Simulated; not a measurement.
# C3OSePAsH9Cl, r2SCAN: a self-consistent calculation at fixed positions

Program: an electronic-structure code (development build), plane waves with its own PAW datasets. The system is an isolated atom, molecule or cluster in a periodic box. It carries a charge of +1 e.

## Input

Lengths are in Å, energies in eV and positions fractional. Keys for the starting density, mixing and convergence are left out.

```yaml
crystal:
  lattice:
    - [13.713, 0.0, 0.0]
    - [0.0, 13.132501, 0.0]
    - [0.0, 0.0, 13.531587]
  atoms:
    - { symbol: C, position: [0.390482451, 0.559402501, 0.496809579] }
    - { symbol: O, position: [0.416985674, 0.565127161, 0.394161673] }
    - { symbol: Se, position: [0.350318833, 0.464317568, 0.328285152] }
    - { symbol: P, position: [0.476154601, 0.350587855, 0.321617828] }
    - { symbol: As, position: [0.461084515, 0.669915534, 0.564232422] }
    - { symbol: C, position: [0.579519434, 0.591445638, 0.5939546] }
    - { symbol: C, position: [0.616928895, 0.545094705, 0.49983758] }
    - { symbol: H, position: [0.316111327, 0.572039092, 0.501192196] }
    - { symbol: H, position: [0.412187874, 0.489537937, 0.524093135] }
    - { symbol: H, position: [0.548504194, 0.422996447, 0.320349313] }
    - { symbol: H, position: [0.479099199, 0.330084466, 0.421422199] }
    - { symbol: H, position: [0.413866441, 0.655248829, 0.661291812] }
    - { symbol: H, position: [0.632917977, 0.642161602, 0.626010852] }
    - { symbol: Cl, position: [0.549101495, 0.495154741, 0.679650687] }
    - { symbol: H, position: [0.565648418, 0.495592349, 0.467899779] }
    - { symbol: H, position: [0.683888673, 0.506068856, 0.514984743] }
    - { symbol: H, position: [0.633952389, 0.602229661, 0.444913974] }
kpoints:
  mp_grid: { grid: [1, 1, 1], shift: [0.0, 0.0, 0.0] }
magnetization:
  spin_polarized: false
scf:
  occupations: { method: fermi_dirac }
  lower_state_search: "off"
hamiltonian:
  pseudopotentials: { kind: paw }
  xc: r2scan
total_charge: 1
basis:
  ecutwfc: 500
```

## Result

- Free energy: -13644.8008 eV per cell, -802.6353 eV per atom (its zero depends on the PAW datasets)
- Energy extrapolated to zero smearing: -13644.6891 eV per cell
- Valence electrons: 69
- k-points at the start of the run: 1
- Spin: not polarised

Electrons near each atom are the smooth valence density's integral over a sphere (radii in Å: C 1.06, O 0.95, Se 1.40, P 1.39, As 1.40, H 0.66, Cl 1.28). The spheres may overlap, only waves up to 11 Å⁻¹ are summed, and the values aren't ionic charges.

| Atom | Electrons |
|---|---|
| C 1 | 4.70 |
| O 2 | 5.80 |
| Se 3 | 15.14 |
| P 4 | 4.93 |
| As 5 | 14.50 |
| C 6 | 4.42 |
| C 7 | 4.76 |
| H 8 | 0.96 |
| H 9 | 0.96 |
| H 10 | 0.77 |
| H 11 | 0.77 |
| H 12 | 0.72 |
| H 13 | 0.89 |
| Cl 14 | 6.32 |
| H 15 | 0.94 |
| H 16 | 0.90 |
| H 17 | 0.88 |

Long-wave Fourier components of the smooth valence density, as the integral over the cell of the density times exp(-iG·r), in electrons:

| h k l | d, Å | Re | Im |
|---|---|---|---|
| 1 0 0 | 13.713 | -55.0 | -14.6 |
| 0 0 1 | 13.532 | -48.1 | -7.76 |
| 0 1 0 | 13.133 | -54.3 | 13.4 |
| 1 0 1 | 9.632 | 24.6 | 10.8 |
| 1 0 -1 | 9.632 | 53.0 | 5.68 |
| 1 1 0 | 9.485 | 41.8 | -0.40 |
| 1 -1 0 | 9.485 | 41.8 | 24.4 |
| 0 1 1 | 9.424 | 24.6 | -6.29 |
| 0 1 -1 | 9.424 | 48.9 | -23.7 |
| 1 1 1 | 7.767 | -5.81 | 6.37 |
| 1 1 -1 | 7.767 | -54.0 | 7.97 |
| 1 -1 1 | 7.767 | -24.0 | -26.0 |
| 1 -1 -1 | 7.767 | -30.8 | -13.4 |
| 2 0 0 | 6.856 | 24.0 | 18.6 |

This state isn't known to be the ground state.
